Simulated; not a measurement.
# P2S2Ho2, r2SCAN with spin-orbit coupling: a self-consistent calculation at fixed positions

Program: an electronic-structure code (development build), plane waves with its own PAW datasets. The cell is a known structure type with other elements put in, at an estimated volume. It was generated, and needn't be a real material.

## Input

Lengths are in Å, energies in eV and positions fractional. Keys for the starting density, mixing and convergence are left out.

```yaml
crystal:
  lattice:
    - [3.929797, 0.0, 0.0]
    - [0.0, 3.929797, 0.0]
    - [0.0, 0.0, 8.141075]
  atoms:
    - { symbol: P, position: [0.0, 0.0, 0.0] }
    - { symbol: P, position: [0.5, 0.5, 0.0] }
    - { symbol: S, position: [0.5, 0.0, 0.6435] }
    - { symbol: S, position: [0.0, 0.5, 0.3565] }
    - { symbol: Ho, position: [0.5, 0.0, 0.261], spin: 4, spin_axis: [0.08504, 0.69693, -0.71208] }
    - { symbol: Ho, position: [0.0, 0.5, 0.739], spin: 4, spin_axis: [0.08504, 0.69693, -0.71208] }
kpoints:
  mp_grid: { grid: [5, 5, 3], shift: [0.5, 0.5, 0.5] }
magnetization:
  noncollinear: true
  spin_orbit: true
scf:
  occupations: { method: fermi_dirac }
hamiltonian:
  pseudopotentials: { kind: paw_fr }
  xc: r2scan
basis:
  ecutwfc: 500
```

## Result

- Free energy: -25959.8718 eV per cell, -4326.6453 eV per atom (its zero depends on the PAW datasets)
- Energy extrapolated to zero smearing: -25959.8345 eV per cell
- Valence electrons: 64
- k-points at the start of the run: 38
- Spin: spinor wavefunctions
- Total spin moment of the cell: about (0.7, 5.5, -5.6) μB

Electrons near each atom are the smooth valence density's integral over a sphere (radii in Å: P 1.39, S 1.32, Ho 1.40). The spheres may overlap, only waves up to 11 Å⁻¹ are summed, and the values aren't ionic charges. The spin moments are the program's own, under a smooth weight round each atom that overlaps its neighbours', so an atom can show some of a neighbour's spin and they needn't add up to the total.

| Atom | Electrons | Spin moment (x, y, z), μB |
|---|---|---|
| P 1 | 4.36 | 0.00, 0.00, 0.00 |
| P 2 | 4.36 | 0.00, 0.00, 0.00 |
| S 3 | 5.33 | 0.00, -0.01, 0.01 |
| S 4 | 5.33 | 0.00, -0.01, 0.01 |
| Ho 5 | 18.70 | 0.32, 2.65, -2.70 |
| Ho 6 | 18.70 | 0.32, 2.65, -2.70 |

Long-wave Fourier components of the smooth valence density, as its integral over the cell times exp(-iG·r), in electrons:

| h k l | d, Å | Re | Im |
|---|---|---|---|
| 0 0 1 | 8.141 | -0.70 | 0.00 |
| 0 0 2 | 4.071 | -27.7 | 0.00 |
| 0 1 1 | 3.539 | 0.00 | -24.2 |
| 0 1 -1 | 3.539 | 0.00 | 24.2 |
| 1 0 1 | 3.539 | 0.00 | 24.2 |
| 1 0 -1 | 3.539 | 0.00 | -24.2 |
| 0 1 2 | 2.827 | 0.00 | -1.19 |
| 0 1 -2 | 2.827 | 0.00 | 1.19 |
| 1 0 2 | 2.827 | 0.00 | 1.19 |
| 1 0 -2 | 2.827 | 0.00 | -1.19 |
| 1 1 0 | 2.779 | -26.9 | 0.00 |
| 1 -1 0 | 2.779 | -26.9 | 0.00 |
| 0 0 3 | 2.714 | 11.4 | 0.00 |
| 1 1 1 | 2.630 | 6.69 | 0.00 |

This state isn't known to be the ground state. An open f shell has many self-consistent states, and a run often ends in a higher one.
